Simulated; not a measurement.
# Fe2Al4O8, PBE: a self-consistent calculation at fixed positions

Program: an electronic-structure code (development build), plane waves with its own PAW datasets. The cell is strained, with displaced atoms. It was generated, and needn't be a real material.

## Input

Lengths are in Å, energies in eV and positions fractional. Keys for the starting density, mixing and convergence are left out.

```yaml
crystal:
  lattice:
    - [0.183291, 4.339316, 4.232804]
    - [4.233077, 0.353808, 4.062288]
    - [4.370963, 4.306685, 0.215922]
  atoms:
    - { symbol: Fe, position: [0.136635, 0.122666, 0.116465] }
    - { symbol: Fe, position: [0.879991, 0.877013, 0.8752] }
    - { symbol: Al, position: [0.509314, 0.495484, 0.49125] }
    - { symbol: Al, position: [0.003843, 0.486716, 0.506901] }
    - { symbol: Al, position: [0.501395, 0.491847, 0.010323] }
    - { symbol: Al, position: [0.489238, 0.005671, 0.506415] }
    - { symbol: O, position: [0.261962, 0.261456, 0.27439] }
    - { symbol: O, position: [0.286597, 0.749662, 0.730277] }
    - { symbol: O, position: [0.255327, 0.260192, 0.718231] }
    - { symbol: O, position: [0.731279, 0.283392, 0.751244] }
    - { symbol: O, position: [0.727499, 0.26258, 0.253651] }
    - { symbol: O, position: [0.73871, 0.738197, 0.732519] }
    - { symbol: O, position: [0.262254, 0.707307, 0.257277] }
    - { symbol: O, position: [0.729123, 0.739521, 0.295576] }
kpoints:
  mp_grid: { grid: [4, 4, 4], shift: [0.0, 0.0, 0.0] }
magnetization:
  spin_polarized: false
scf:
  occupations: { method: fermi_dirac, width: 0.1082 }
  lower_state_search: "off"
hamiltonian:
  pseudopotentials: { kind: paw }
  xc: pbe
basis:
  ecutwfc: 420
```

## Result

- Free energy: -15658.8195 eV per cell, -1118.4871 eV per atom (its zero depends on the PAW datasets)
- Energy extrapolated to zero smearing: -15658.5247 eV per cell
- Valence electrons: 92
- k-points at the start of the run: 36
- Spin: not polarised

Electrons near each atom are the smooth valence density's integral over a sphere (radii in Å: Fe 1.40, Al 1.40, O 0.95). The spheres may overlap, only waves up to 11 Å⁻¹ are summed, and the values aren't ionic charges.

| Atom | Electrons |
|---|---|
| Fe 1 | 16.04 |
| Fe 2 | 15.99 |
| Al 3 | 3.01 |
| Al 4 | 3.39 |
| Al 5 | 3.39 |
| Al 6 | 3.62 |
| O 7 | 5.82 |
| O 8 | 5.79 |
| O 9 | 5.82 |
| O 10 | 5.82 |
| O 11 | 5.78 |
| O 12 | 5.76 |
| O 13 | 5.82 |
| O 14 | 5.79 |

Long-wave Fourier components of the smooth valence density, as its integral over the cell times exp(-iG·r), in electrons:

| h k l | d, Å | Re | Im |
|---|---|---|---|
| 1 1 1 | 5.056 | -9.86 | 0.36 |
| 1 0 0 | 4.776 | 11.3 | -0.98 |
| 0 0 1 | 4.710 | 12.0 | 0.56 |
| 0 1 0 | 4.511 | 12.3 | -0.24 |
| 0 1 1 | 4.201 | 0.86 | -0.05 |
| 1 0 1 | 4.123 | 0.26 | 0.62 |
| 1 1 0 | 4.026 | -0.28 | -0.93 |
| 1 1 2 | 3.061 | -24.2 | -0.83 |
| 2 1 1 | 3.026 | -23.6 | -0.09 |
| 1 2 1 | 2.915 | -23.5 | 1.31 |
| 1 0 -1 | 2.899 | 23.1 | -1.15 |
| 1 -1 0 | 2.837 | 22.8 | -0.72 |
| 0 1 -1 | 2.755 | 22.4 | -1.96 |
| 2 1 2 | 2.611 | -15.9 | 0.99 |

This state isn't known to be the ground state.
